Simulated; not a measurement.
# CaPb, a composed functional: a self-consistent calculation at fixed positions

Program: an electronic-structure code (development build), plane waves with its own PAW datasets. The system is an isolated atom, molecule or cluster in a periodic box.

## Input

Lengths are in Å, energies in eV and positions fractional. Keys for the starting density, mixing and convergence are left out.

```yaml
crystal:
  lattice:
    - [13.128319, 0.0, 0.0]
    - [0.0, 12.112219, 0.0]
    - [0.0, 0.0, 13.585211]
  atoms:
    - { symbol: Ca, position: [0.824687, 0.750615, 0.857698] }
    - { symbol: Pb, position: [0.671406, 0.649009, 0.103439] }
kpoints:
  mp_grid: { grid: [1, 1, 1], shift: [0.0, 0.0, 0.0] }
magnetization:
  spin_polarized: false
scf:
  occupations: { method: gaussian, width: 0.0194 }
  lower_state_search: "off"
hamiltonian:
  pseudopotentials: { kind: paw }
  xc:
    exchange: { pbe: { weight: 1.0, kappa: 0.575, mu: 0.2161 } }
    correlation: { pbe: { weight: 1.0, beta: 0.0499 } }
basis:
  ecutwfc: 420
```

## Result

- Free energy: -13713.1902 eV per cell, -6856.5951 eV per atom (its zero depends on the PAW datasets)
- Energy extrapolated to zero smearing: -13713.1760 eV per cell
- Valence electrons: 24
- k-points at the start of the run: 1
- Spin: not polarised

Electrons near each atom are the smooth valence density's integral over a sphere (radii in Å: Ca 1.40, Pb 1.40). The spheres may overlap, only waves up to 11 Å⁻¹ are summed, and the values aren't ionic charges.

| Atom | Electrons |
|---|---|
| Ca 1 | 8.22 |
| Pb 2 | 11.85 |

Long-wave Fourier components of the smooth valence density, as its integral over the cell times exp(-iG·r), in electrons:

| h k l | d, Å | Re | Im |
|---|---|---|---|
| 0 0 1 | 13.585 | 16.8 | -0.92 |
| 1 0 0 | 13.128 | -2.20 | 20.3 |
| 0 1 0 | 12.112 | -7.95 | 20.1 |
| 1 0 1 | 9.441 | -1.68 | 21.1 |
| 1 0 -1 | 9.441 | -3.11 | 7.42 |
| 0 1 1 | 9.041 | -6.75 | 18.6 |
| 0 1 -1 | 9.041 | -5.50 | 9.32 |
| 1 1 0 | 8.902 | -13.5 | -7.64 |
| 1 -1 0 | 8.902 | 20.7 | -5.81 |
| 1 1 1 | 7.446 | -18.8 | -9.22 |
| 1 1 -1 | 7.446 | 0.65 | -3.88 |
| 1 -1 1 | 7.446 | 16.6 | -5.27 |
| 1 -1 -1 | 7.446 | 12.7 | -2.35 |
| 0 0 2 | 6.793 | 1.61 | -3.52 |

This state isn't known to be the ground state.
